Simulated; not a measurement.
# SnAl2, HSE06 with spin-orbit coupling: a self-consistent calculation at fixed positions

Program: an electronic-structure code (development build), plane waves with its own PAW datasets. The cell is a known structure type with other elements put in, at an estimated volume. It was generated, and needn't be a real material.

## Input

Lengths are in Å, energies in eV and positions fractional. Keys for the starting density, mixing and convergence are left out.

```yaml
crystal:
  lattice:
    - [0.0, 3.347991, 3.347991]
    - [3.347991, 0.0, 3.347991]
    - [3.347991, 3.347991, 0.0]
  atoms:
    - { symbol: Sn, position: [0.0, 0.0, 0.0] }
    - { symbol: Al, position: [0.25, 0.25, 0.25] }
    - { symbol: Al, position: [0.75, 0.75, 0.75] }
kpoints:
  mp_grid: { grid: [3, 3, 3], shift: [0, 0, 0] }
magnetization:
  noncollinear: true
  spin_orbit: true
scf:
  occupations: { method: fermi_dirac, width: 0.1012 }
hamiltonian:
  pseudopotentials: { kind: paw_fr }
  xc: hse06
basis:
  ecutwfc: 420
```

## Result

The hybrid ran on the mesh above. Its free energy and density were then corrected to a 5×5×5 mesh, by adding the change that a PBE run showed between the two meshes.

- Free energy: -7101.1683 eV per cell, -2367.0561 eV per atom (its zero depends on the PAW datasets)
- Valence electrons: 20
- k-points at the start of the run: 4
- Spin: spinor wavefunctions, with every site's spin moment under 0.01 μB

Electrons near each atom are the smooth valence density's integral over a sphere (radii in Å: Sn 1.40, Al 1.40). The spheres may overlap, only waves up to 11 Å⁻¹ are summed, and the values aren't ionic charges.

| Atom | Electrons |
|---|---|
| Sn 1 | 12.34 |
| Al 2 | 1.83 |
| Al 3 | 1.83 |

Long-wave Fourier components of the smooth valence density, as its integral over the cell times exp(-iG·r), in electrons:

| h k l | d, Å | Re | Im |
|---|---|---|---|
| 0 0 1 | 3.866 | 9.84 | 0.00 |
| 0 1 0 | 3.866 | 9.84 | 0.00 |
| 1 0 0 | 3.866 | 9.84 | 0.00 |
| 1 1 1 | 3.866 | 9.84 | 0.00 |
| 0 1 1 | 3.348 | 7.52 | 0.00 |
| 1 0 1 | 3.348 | 7.52 | 0.00 |
| 1 1 0 | 3.348 | 7.52 | 0.00 |
| 0 1 -1 | 2.367 | 6.46 | 0.00 |
| 1 0 -1 | 2.367 | 6.46 | 0.00 |
| 1 1 2 | 2.367 | 6.46 | 0.00 |
| 1 -1 0 | 2.367 | 6.46 | 0.00 |
| 1 2 1 | 2.367 | 6.46 | 0.00 |
| 2 1 1 | 2.367 | 6.46 | 0.00 |
| 0 1 2 | 2.019 | 5.19 | 0.00 |

This state isn't known to be the ground state.
